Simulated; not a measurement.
# Y3Ag3Mg3, PBE: a self-consistent calculation at fixed positions

Program: an electronic-structure code (development build), plane waves with its own PAW datasets. The cell is strained, with displaced atoms. It was generated, and needn't be a real material.

## Input

Lengths are in Å, energies in eV and positions fractional. Keys for the starting density, mixing and convergence are left out.

```yaml
crystal:
  lattice:
    - [3.887155, 6.758731, -0.014314]
    - [-3.911968, 6.773057, -0.013628]
    - [-0.000371, -0.008714, 4.2117]
  atoms:
    - { symbol: "Y", position: [0.615248, 0.352681, 0.558346] }
    - { symbol: "Y", position: [0.377497, 0.998835, 0.524809] }
    - { symbol: "Y", position: [0.971644, 0.593262, 0.502581] }
    - { symbol: Ag, position: [0.354363, 0.293628, 0.073366] }
    - { symbol: Ag, position: [0.684952, 0.62261, 0.939997] }
    - { symbol: Ag, position: [0.019867, 0.049664, 0.483124] }
    - { symbol: Mg, position: [0.242736, 0.773786, 0.048253] }
    - { symbol: Mg, position: [0.730315, 0.00972, 0.010491] }
    - { symbol: Mg, position: [0.991123, 0.243957, 0.927585] }
kpoints:
  mp_grid: { grid: [3, 3, 4], shift: [0.5, 0.5, 0.5] }
magnetization:
  spin_polarized: false
scf:
  occupations: { method: cold, width: 0.0612 }
  lower_state_search: "off"
hamiltonian:
  pseudopotentials: { kind: paw }
  xc: pbe
basis:
  ecutwfc: 420
```

## Result

- Free energy: -40089.4140 eV per cell, -4454.3793 eV per atom (its zero depends on the PAW datasets)
- Energy extrapolated to zero smearing: -40089.4132 eV per cell
- Valence electrons: 120
- k-points at the start of the run: 18
- Spin: not polarised

Electrons near each atom are the smooth valence density's integral over a sphere (radii in Å: Y 1.40, Ag 1.40, Mg 1.40). The spheres may overlap, only waves up to 11 Å⁻¹ are summed, and the values aren't ionic charges.

| Atom | Electrons |
|---|---|
| Y 1 | 8.83 |
| Y 2 | 8.87 |
| Y 3 | 8.73 |
| Ag 4 | 18.12 |
| Ag 5 | 18.15 |
| Ag 6 | 18.33 |
| Mg 7 | 8.89 |
| Mg 8 | 8.95 |
| Mg 9 | 9.25 |

Long-wave Fourier components of the smooth valence density, as its integral over the cell times exp(-iG·r), in electrons:

| h k l | d, Å | Re | Im |
|---|---|---|---|
| 0 1 0 | 6.768 | 6.19 | -12.9 |
| 1 1 0 | 6.766 | 2.58 | -11.6 |
| 1 0 0 | 6.746 | 3.69 | 1.80 |
| 0 0 1 | 4.212 | 15.0 | 1.67 |
| 1 2 0 | 3.911 | 28.1 | -0.42 |
| 1 -1 0 | 3.900 | 22.2 | -10.3 |
| 2 1 0 | 3.898 | 22.7 | -13.0 |
| 1 1 -1 | 3.582 | -26.3 | 4.53 |
| 0 1 -1 | 3.579 | -11.9 | 6.97 |
| 1 0 -1 | 3.576 | -5.14 | 2.44 |
| 0 1 1 | 3.573 | -17.6 | -2.32 |
| 1 0 1 | 3.569 | -30.7 | 5.16 |
| 1 1 1 | 3.569 | 0.01 | 4.58 |
| 0 2 0 | 3.384 | -0.85 | -13.5 |

This state isn't known to be the ground state.
